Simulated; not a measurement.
# Ti4, a composed functional +U: a self-consistent calculation at fixed positions

Program: an electronic-structure code (development build), plane waves with its own PAW datasets. The cell is strained, with displaced atoms. It was generated, and needn't be a real material.

## Input

Lengths are in Å, energies in eV and positions fractional. Keys for the starting density, mixing and convergence are left out.

```yaml
crystal:
  lattice:
    - [-1.924623, 2.021076, 3.972863]
    - [2.027311, -1.984784, 4.006061]
    - [2.026808, 2.053771, 0.034745]
  atoms:
    - { symbol: Ti, position: [0.997441, 0.996697, 0.022193] }
    - { symbol: Ti, position: [0.019143, 0.51252, 0.525213] }
    - { symbol: Ti, position: [0.520433, 0.962712, 0.56787] }
    - { symbol: Ti, position: [0.47418, 0.524418, 0.983151] }
kpoints:
  mp_grid: { grid: [4, 4, 6], shift: [0.5, 0.0, 0.5] }
magnetization:
  spin_polarized: false
scf:
  occupations: { method: gaussian, width: 0.1242 }
  lower_state_search: "off"
hamiltonian:
  pseudopotentials: { kind: paw }
  xc: { exchange: r2scan, correlation: pbesol }
  hubbard:
    projectors: all-electron-ortho-atomic
    sites: [{ species: Ti, l: d, u_eff: 1.84 }]
basis:
  ecutwfc: 500
```

## Result

- Free energy: -10022.7977 eV per cell, -2505.6994 eV per atom (its zero depends on the PAW datasets)
- Energy extrapolated to zero smearing: -10022.7776 eV per cell
- Valence electrons: 48
- k-points at the start of the run: 48
- Spin: not polarised

Electrons near each atom are the smooth valence density's integral over a sphere (radii in Å: Ti 1.40). The spheres may overlap, only waves up to 11 Å⁻¹ are summed, and the values aren't ionic charges.

| Atom | Electrons |
|---|---|
| Ti 1 | 11.05 |
| Ti 2 | 11.07 |
| Ti 3 | 11.08 |
| Ti 4 | 11.11 |

Eigenvalues of the Hubbard occupation matrices (for one spin):

- Ti 1 3d: 0.25 0.25 0.30 0.34 0.34
- Ti 2 3d: 0.24 0.26 0.30 0.33 0.36
- Ti 3 3d: 0.23 0.27 0.30 0.34 0.37
- Ti 4 3d: 0.23 0.27 0.30 0.33 0.37

Long-wave Fourier components of the smooth valence density, as its integral over the cell times exp(-iG·r), in electrons:

| h k l | d, Å | Re | Im |
|---|---|---|---|
| 0 1 0 | 4.624 | -0.12 | 4.66 |
| 1 0 0 | 4.572 | 0.12 | -1.33 |
| 1 1 0 | 3.988 | 0.22 | 1.26 |
| 0 0 1 | 2.885 | 0.59 | 3.79 |
| 1 -1 0 | 2.813 | 0.13 | 4.81 |
| 1 0 1 | 2.468 | -0.53 | -3.94 |
| 0 1 1 | 2.451 | -0.10 | -0.65 |
| 0 1 -1 | 2.444 | 1.37 | -0.67 |
| 1 2 0 | 2.415 | 0.15 | -2.42 |
| 1 0 -1 | 2.412 | -0.33 | 1.99 |
| 2 1 0 | 2.393 | 0.36 | 1.09 |
| 1 1 1 | 2.365 | 22.4 | -3.77 |
| 0 2 0 | 2.312 | 21.6 | 0.18 |
| 1 1 -1 | 2.311 | 21.7 | 3.08 |

This state isn't known to be the ground state.
